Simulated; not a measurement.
# Ag2EuSi2, PBE: a self-consistent calculation at fixed positions

Program: an electronic-structure code (development build), plane waves with its own PAW datasets. The cell is a slab in vacuum. It was generated, and needn't be a real material.

## Input

Lengths are in Å, energies in eV and positions fractional. Keys for the starting density, mixing and convergence are left out.

```yaml
crystal:
  lattice:
    - [4.118789, 0.0, 0.0]
    - [0.090161, 4.139372, 0.0]
    - [0.0, 0.0, 14.11]
  atoms:
    - { symbol: Ag, position: [0.082462, 0.613558, 0.23632] }
    - { symbol: Ag, position: [0.568826, 0.127833, 0.24233] }
    - { symbol: Eu, position: [0.047146, 0.071672, 0.05359] }
    - { symbol: Si, position: [0.533649, 0.59333, 0.141443] }
    - { symbol: Si, position: [0.055756, 0.120153, 0.348491] }
kpoints:
  mp_grid: { grid: [5, 4, 1], shift: [0.5, 0.5, 0.0] }
magnetization:
  spin_polarized: true
scf:
  occupations: { method: gaussian, width: 0.0138 }
hamiltonian:
  pseudopotentials: { kind: paw }
  xc: pbe
basis:
  ecutwfc: 420
```

## Result

- Free energy: -25217.2572 eV per cell, -5043.4514 eV per atom (its zero depends on the PAW datasets)
- Energy extrapolated to zero smearing: -25217.2567 eV per cell
- Valence electrons: 63
- k-points at the start of the run: 10
- Spin: collinear
- Total spin moment of the cell: about 7.3 μB

Electrons near each atom are the smooth valence density's integral over a sphere (radii in Å: Ag 1.40, Eu 1.40, Si 1.40). The spheres may overlap, only waves up to 11 Å⁻¹ are summed, and the values aren't ionic charges. The spin moments are the program's own, from other spheres that don't overlap.

| Atom | Electrons | Spin moment, μB |
|---|---|---|
| Ag 1 | 18.35 | 0.01 |
| Ag 2 | 18.32 | 0.01 |
| Eu 3 | 14.81 | 6.81 |
| Si 4 | 3.54 | -0.01 |
| Si 5 | 3.03 | 0.05 |

Long-wave Fourier components of the smooth valence density, as the integral over the cell of the density times exp(-iG·r), in electrons:

| h k l | d, Å | Re | Im |
|---|---|---|---|
| 0 0 1 | 14.110 | 18.1 | -48.7 |
| 0 0 2 | 7.055 | -24.6 | -14.3 |
| 0 0 3 | 4.703 | 0.67 | 17.9 |
| 0 1 0 | 4.139 | 9.63 | -6.43 |
| 1 0 0 | 4.118 | 10.7 | -4.91 |
| 0 1 1 | 3.972 | 4.84 | -5.64 |
| 0 1 -1 | 3.972 | 10.7 | -0.56 |
| 1 0 1 | 3.953 | 6.43 | -6.06 |
| 1 0 -1 | 3.953 | 11.4 | 0.15 |
| 0 1 2 | 3.570 | 7.81 | -5.61 |
| 0 1 -2 | 3.570 | 8.94 | 0.53 |
| 1 0 2 | 3.556 | 6.84 | -6.07 |
| 1 0 -2 | 3.556 | 10.5 | 3.28 |
| 0 0 4 | 3.527 | 26.5 | -3.91 |

This state isn't known to be the ground state.
